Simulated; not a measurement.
# B8Cr2Gd2, PBE: a self-consistent calculation at fixed positions

Program: an electronic-structure code (development build), plane waves with its own PAW datasets. The cell is a known structure type with other elements put in, then strained and with its atoms displaced. It was generated, and needn't be a real material.

## Input

Lengths are in Å, energies in eV and positions fractional. Keys for the starting density, mixing and convergence are left out.

```yaml
crystal:
  lattice:
    - [3.703706, 4.654724, -0.046477]
    - [3.65918, -4.620234, -0.076989]
    - [0.062236, -0.011914, -3.64713]
  atoms:
    - { symbol: B, position: [0.387683, 0.386302, 0.482447] }
    - { symbol: B, position: [0.62304, 0.610456, 0.500357] }
    - { symbol: Cr, position: [0.161928, 0.160647, 0.008702] }
    - { symbol: Cr, position: [0.824212, 0.827662, 0.997542] }
    - { symbol: B, position: [0.097341, 0.937212, 0.499241] }
    - { symbol: B, position: [0.891772, 0.093644, 0.488548] }
    - { symbol: B, position: [0.380688, 0.080215, 0.505812] }
    - { symbol: B, position: [0.624567, 0.908129, 0.495415] }
    - { symbol: B, position: [0.083142, 0.38517, 0.50592] }
    - { symbol: B, position: [0.91599, 0.615218, 0.497397] }
    - { symbol: Gd, position: [0.294137, 0.696191, 0.971639] }
    - { symbol: Gd, position: [0.707205, 0.29637, 0.003935] }
kpoints:
  mp_grid: { grid: [3, 3, 5], shift: [0.0, 0.5, 0.5] }
magnetization:
  spin_polarized: false
scf:
  occupations: { method: fermi_dirac }
  lower_state_search: "off"
hamiltonian:
  pseudopotentials: { kind: paw }
  xc: pbe
basis:
  ecutwfc: 420
```

## Result

- Free energy: -26659.2173 eV per cell, -2221.6014 eV per atom (its zero depends on the PAW datasets)
- Energy extrapolated to zero smearing: -26658.4562 eV per cell
- Valence electrons: 88
- k-points at the start of the run: 23
- Spin: not polarised

Electrons near each atom are the smooth valence density's integral over a sphere (radii in Å: B 1.15, Cr 1.40, Gd 1.40). The spheres may overlap, only waves up to 11 Å⁻¹ are summed, and the values aren't ionic charges.

| Atom | Electrons |
|---|---|
| B 1 | 3.19 |
| B 2 | 3.31 |
| Cr 3 | 13.80 |
| Cr 4 | 13.77 |
| B 5 | 3.33 |
| B 6 | 3.37 |
| B 7 | 3.12 |
| B 8 | 3.18 |
| B 9 | 3.07 |
| B 10 | 3.06 |
| Gd 11 | 16.01 |
| Gd 12 | 16.05 |

Long-wave Fourier components of the smooth valence density, as its integral over the cell times exp(-iG·r), in electrons:

| h k l | d, Å | Re | Im |
|---|---|---|---|
| 1 0 0 | 5.792 | 4.87 | 0.90 |
| 0 1 0 | 5.738 | 4.07 | -0.07 |
| 1 -1 0 | 4.637 | 3.68 | 0.90 |
| 1 1 0 | 3.680 | 10.7 | -0.74 |
| 0 0 1 | 3.646 | 30.9 | 1.18 |
| 0 1 1 | 3.121 | -0.43 | -0.55 |
| 1 0 1 | 3.117 | 4.62 | -0.23 |
| 1 0 -1 | 3.055 | 1.43 | 1.00 |
| 0 1 -1 | 3.035 | 5.01 | 0.97 |
| 2 0 0 | 2.896 | -24.5 | -0.67 |
| 1 -1 -1 | 2.876 | 0.34 | 2.26 |
| 0 2 0 | 2.869 | -21.8 | -1.63 |
| 2 -1 0 | 2.860 | 20.6 | 0.10 |
| 1 -1 1 | 2.857 | -1.76 | -1.38 |

This state isn't known to be the ground state.
